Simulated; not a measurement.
# Sn2NaTlO6W2Fe2, r2SCAN: a self-consistent calculation at fixed positions

Program: an electronic-structure code (development build), plane waves with its own PAW datasets. The cell is a stack of two films. It was generated, and needn't be a real material.

## Input

Lengths are in Å, energies in eV and positions fractional. Keys for the starting density, mixing and convergence are left out.

```yaml
crystal:
  lattice:
    - [4.525141, -0.104347, -0.064082]
    - [2.172198, 3.769031, 0.012235]
    - [-0.165719, 0.132213, 11.499227]
  atoms:
    - { symbol: Sn, position: [0.07899, 0.530973, 0.251538] }
    - { symbol: Sn, position: [0.756765, 0.205807, 0.051221] }
    - { symbol: Na, position: [0.411136, 0.852651, 0.152357] }
    - { symbol: Tl, position: [0.746891, 0.175952, 0.35943] }
    - { symbol: O, position: [0.181775, 0.367763, 0.490896] }
    - { symbol: O, position: [0.853884, 0.94212, 0.487486] }
    - { symbol: O, position: [0.574666, 0.621606, 0.485661] }
    - { symbol: O, position: [0.874725, 0.268058, 0.759347] }
    - { symbol: O, position: [0.211966, 0.667343, 0.758032] }
    - { symbol: O, position: [0.488731, 0.990409, 0.756888] }
    - { symbol: W, position: [0.533474, 0.270967, 0.850503] }
    - { symbol: W, position: [0.208568, 0.950813, 0.927777] }
    - { symbol: Fe, position: [0.854781, 0.650863, 0.664977] }
    - { symbol: Fe, position: [0.211116, 0.975226, 0.585217] }
kpoints:
  mp_grid: { grid: [5, 5, 2], shift: [0.0, 0.0, 0.5] }
magnetization:
  spin_polarized: false
scf:
  occupations: { method: fermi_dirac }
  lower_state_search: "off"
hamiltonian:
  pseudopotentials: { kind: paw }
  xc: r2scan
basis:
  ecutwfc: 500
```

## Result

- Free energy: -58180.0907 eV per cell, -4155.7208 eV per atom (its zero depends on the PAW datasets)
- Energy extrapolated to zero smearing: -58179.9101 eV per cell
- Valence electrons: 146
- k-points at the start of the run: 25
- Spin: not polarised

Electrons near each atom are the smooth valence density's integral over a sphere (radii in Å: Sn 1.40, Na 1.40, Tl 1.40, O 0.95, W 1.40, Fe 1.40). The spheres may overlap, only waves up to 11 Å⁻¹ are summed, and the values aren't ionic charges.

| Atom | Electrons |
|---|---|
| Sn 1 | 12.28 |
| Sn 2 | 12.82 |
| Na 3 | 8.70 |
| Tl 4 | 12.13 |
| O 5 | 5.44 |
| O 6 | 5.84 |
| O 7 | 5.48 |
| O 8 | 5.75 |
| O 9 | 5.75 |
| O 10 | 5.92 |
| W 11 | 13.76 |
| W 12 | 12.65 |
| Fe 13 | 15.80 |
| Fe 14 | 15.62 |

Long-wave Fourier components of the smooth valence density, as its integral over the cell times exp(-iG·r), in electrons:

| h k l | d, Å | Re | Im |
|---|---|---|---|
| 0 0 1 | 11.494 | -8.49 | 19.9 |
| 0 0 2 | 5.747 | -3.26 | -4.95 |
| 1 0 0 | 3.971 | 7.45 | 0.71 |
| 0 0 3 | 3.831 | -4.04 | 2.77 |
| 0 1 0 | 3.817 | 13.6 | -2.17 |
| 1 1 0 | 3.813 | 9.41 | -4.66 |
| 1 0 -1 | 3.795 | -17.1 | 0.14 |
| 1 0 1 | 3.712 | -9.42 | -2.81 |
| 0 1 1 | 3.647 | -0.38 | -5.02 |
| 1 1 -1 | 3.633 | 6.81 | 4.61 |
| 1 1 1 | 3.606 | 20.8 | -1.14 |
| 0 1 -1 | 3.599 | 10.4 | -18.5 |
| 1 0 -2 | 3.323 | 0.07 | 8.06 |
| 1 0 2 | 3.213 | -6.12 | -10.7 |

This state isn't known to be the ground state.
